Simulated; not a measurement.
# Fe8B2Tm2, PBE: a self-consistent calculation at fixed positions

Program: an electronic-structure code (development build), plane waves with its own PAW datasets. The cell is disordered. It was generated, and needn't be a real material.

## Input

Lengths are in Å, energies in eV and positions fractional. Keys for the starting density, mixing and convergence are left out.

```yaml
crystal:
  lattice:
    - [6.435146, 0.109364, -0.033551]
    - [0.294703, 4.858416, 1.578651]
    - [-0.789375, 0.004108, 4.940482]
  atoms:
    - { symbol: Fe, position: [0.310078, 0.52338, 0.324817] }
    - { symbol: Fe, position: [0.475975, 0.912393, 0.290011] }
    - { symbol: B, position: [0.591704, 0.863413, 0.953679] }
    - { symbol: B, position: [0.069025, 0.346597, 0.482646] }
    - { symbol: Fe, position: [0.012287, 0.812617, 0.539748] }
    - { symbol: Fe, position: [0.57302, 0.208606, 0.628884] }
    - { symbol: Fe, position: [0.746686, 0.572162, 0.684977] }
    - { symbol: Fe, position: [0.928014, 0.136383, 0.796359] }
    - { symbol: Fe, position: [0.283976, 0.064875, 0.814954] }
    - { symbol: Fe, position: [0.994668, 0.670365, 0.01742] }
    - { symbol: Tm, position: [0.770465, 0.250128, 0.206157] }
    - { symbol: Tm, position: [0.375101, 0.552239, 0.830842] }
kpoints:
  mp_grid: { grid: [3, 4, 4], shift: [0.5, 0.5, 0.0] }
magnetization:
  spin_polarized: false
scf:
  occupations: { method: fermi_dirac }
  lower_state_search: "off"
hamiltonian:
  pseudopotentials: { kind: paw }
  xc: pbe
basis:
  ecutwfc: 420
```

## Result

- Free energy: -61970.1247 eV per cell, -5164.1771 eV per atom (its zero depends on the PAW datasets)
- Energy extrapolated to zero smearing: -61969.5564 eV per cell
- Valence electrons: 180
- k-points at the start of the run: 24
- Spin: not polarised

Electrons near each atom are the smooth valence density's integral over a sphere (radii in Å: Fe 1.40, B 1.15, Tm 1.40). The spheres may overlap, only waves up to 11 Å⁻¹ are summed, and the values aren't ionic charges.

| Atom | Electrons |
|---|---|
| Fe 1 | 16.26 |
| Fe 2 | 15.90 |
| B 3 | 2.91 |
| B 4 | 2.95 |
| Fe 5 | 15.90 |
| Fe 6 | 16.48 |
| Fe 7 | 16.18 |
| Fe 8 | 16.36 |
| Fe 9 | 16.30 |
| Fe 10 | 16.05 |
| Tm 11 | 21.38 |
| Tm 12 | 21.51 |

Long-wave Fourier components of the smooth valence density, as its integral over the cell times exp(-iG·r), in electrons:

| h k l | d, Å | Re | Im |
|---|---|---|---|
| 1 0 0 | 6.298 | -5.83 | 2.95 |
| 0 1 0 | 4.847 | -8.55 | -2.35 |
| 0 0 1 | 4.688 | -0.37 | 23.5 |
| 1 0 -1 | 4.166 | 1.47 | -9.29 |
| 1 1 0 | 4.103 | 28.4 | 15.2 |
| 0 1 1 | 4.065 | -2.93 | -1.35 |
| 1 -1 0 | 3.624 | -17.5 | -5.56 |
| 1 -1 -1 | 3.514 | -25.6 | -26.4 |
| 1 0 1 | 3.454 | 12.5 | -0.28 |
| 1 1 1 | 3.325 | 7.32 | -4.87 |
| 2 0 0 | 3.149 | 3.86 | 32.7 |
| 0 1 -1 | 2.941 | -5.84 | 0.07 |
| 1 1 -1 | 2.894 | -5.85 | -11.7 |
| 2 0 -1 | 2.885 | -0.44 | 12.3 |

This state isn't known to be the ground state.
